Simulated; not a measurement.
# Lu8N8, r2SCAN: a self-consistent calculation at fixed positions

Program: an electronic-structure code (development build), plane waves with its own PAW datasets. The cell is a slab in vacuum. It was generated, and needn't be a real material.

## Input

Lengths are in Å, energies in eV and positions fractional. Keys for the starting density, mixing and convergence are left out.

```yaml
crystal:
  lattice:
    - [3.375072, 0.0, 0.0]
    - [-1.652206, 2.930433, 0.0]
    - [0.0, 0.0, 34.959388]
  atoms:
    - { symbol: Lu, position: [0.05414, 0.84729, 0.026245] }
    - { symbol: Lu, position: [0.416575, 0.55517, 0.100648] }
    - { symbol: Lu, position: [0.739881, 0.233939, 0.177192] }
    - { symbol: Lu, position: [0.164026, 0.943999, 0.268368] }
    - { symbol: Lu, position: [0.486944, 0.639279, 0.350883] }
    - { symbol: Lu, position: [0.741082, 0.189744, 0.427191] }
    - { symbol: Lu, position: [0.137512, 0.921159, 0.506142] }
    - { symbol: Lu, position: [0.40494, 0.559142, 0.594803] }
    - { symbol: "N", position: [0.763177, 0.263972, 0.061982] }
    - { symbol: "N", position: [0.110867, 0.909595, 0.144046] }
    - { symbol: "N", position: [0.35685, 0.50286, 0.225579] }
    - { symbol: "N", position: [0.76152, 0.285612, 0.30544] }
    - { symbol: "N", position: [0.119583, 0.952843, 0.385303] }
    - { symbol: "N", position: [0.483853, 0.614565, 0.464687] }
    - { symbol: "N", position: [0.7705, 0.271469, 0.545268] }
    - { symbol: "N", position: [0.092376, 0.950464, 0.629727] }
kpoints:
  mp_grid: { grid: [6, 6, 1], shift: [0.5, 0.5, 0.0] }
magnetization:
  spin_polarized: false
scf:
  occupations: { method: gaussian, width: 0.0195 }
  lower_state_search: "off"
hamiltonian:
  pseudopotentials: { kind: paw }
  xc: r2scan
basis:
  ecutwfc: 500
```

## Result

- Free energy: -121051.9731 eV per cell, -7565.7483 eV per atom (its zero depends on the PAW datasets)
- Energy extrapolated to zero smearing: -121051.9711 eV per cell
- Valence electrons: 240
- k-points at the start of the run: 18
- Spin: not polarised

Electrons near each atom are the smooth valence density's integral over a sphere (radii in Å: Lu 1.40, N 1.02). The spheres may overlap, only waves up to 11 Å⁻¹ are summed, and the values aren't ionic charges.

| Atom | Electrons |
|---|---|
| Lu 1 | 23.07 |
| Lu 2 | 23.11 |
| Lu 3 | 23.08 |
| Lu 4 | 23.11 |
| Lu 5 | 23.11 |
| Lu 6 | 23.18 |
| Lu 7 | 23.03 |
| Lu 8 | 22.99 |
| N 9 | 4.98 |
| N 10 | 4.95 |
| N 11 | 4.77 |
| N 12 | 4.88 |
| N 13 | 4.97 |
| N 14 | 4.93 |
| N 15 | 4.78 |
| N 16 | 4.58 |

Long-wave Fourier components of the smooth valence density, as its integral over the cell times exp(-iG·r), in electrons:

| h k l | d, Å | Re | Im |
|---|---|---|---|
| 0 0 1 | 34.959 | -39.9 | -96.8 |
| 0 0 2 | 17.480 | 35.8 | -34.3 |
| 0 0 3 | 11.653 | -3.76 | -12.0 |
| 0 0 4 | 8.740 | -8.60 | -29.6 |
| 0 0 5 | 6.992 | 13.3 | -10.4 |
| 0 0 6 | 5.827 | -4.68 | 0.20 |
| 0 0 7 | 4.994 | 6.39 | -24.4 |
| 0 0 8 | 4.370 | 16.2 | -7.12 |
| 0 0 9 | 3.884 | -25.4 | -14.7 |
| 0 0 10 | 3.496 | 18.1 | -4.84 |
| 0 0 11 | 3.178 | 14.9 | 22.5 |
| 1 0 0 | 2.940 | -8.67 | -17.9 |
| 0 1 0 | 2.930 | 7.75 | 16.1 |
| 1 0 1 | 2.930 | 20.3 | 9.33 |

This state isn't known to be the ground state.
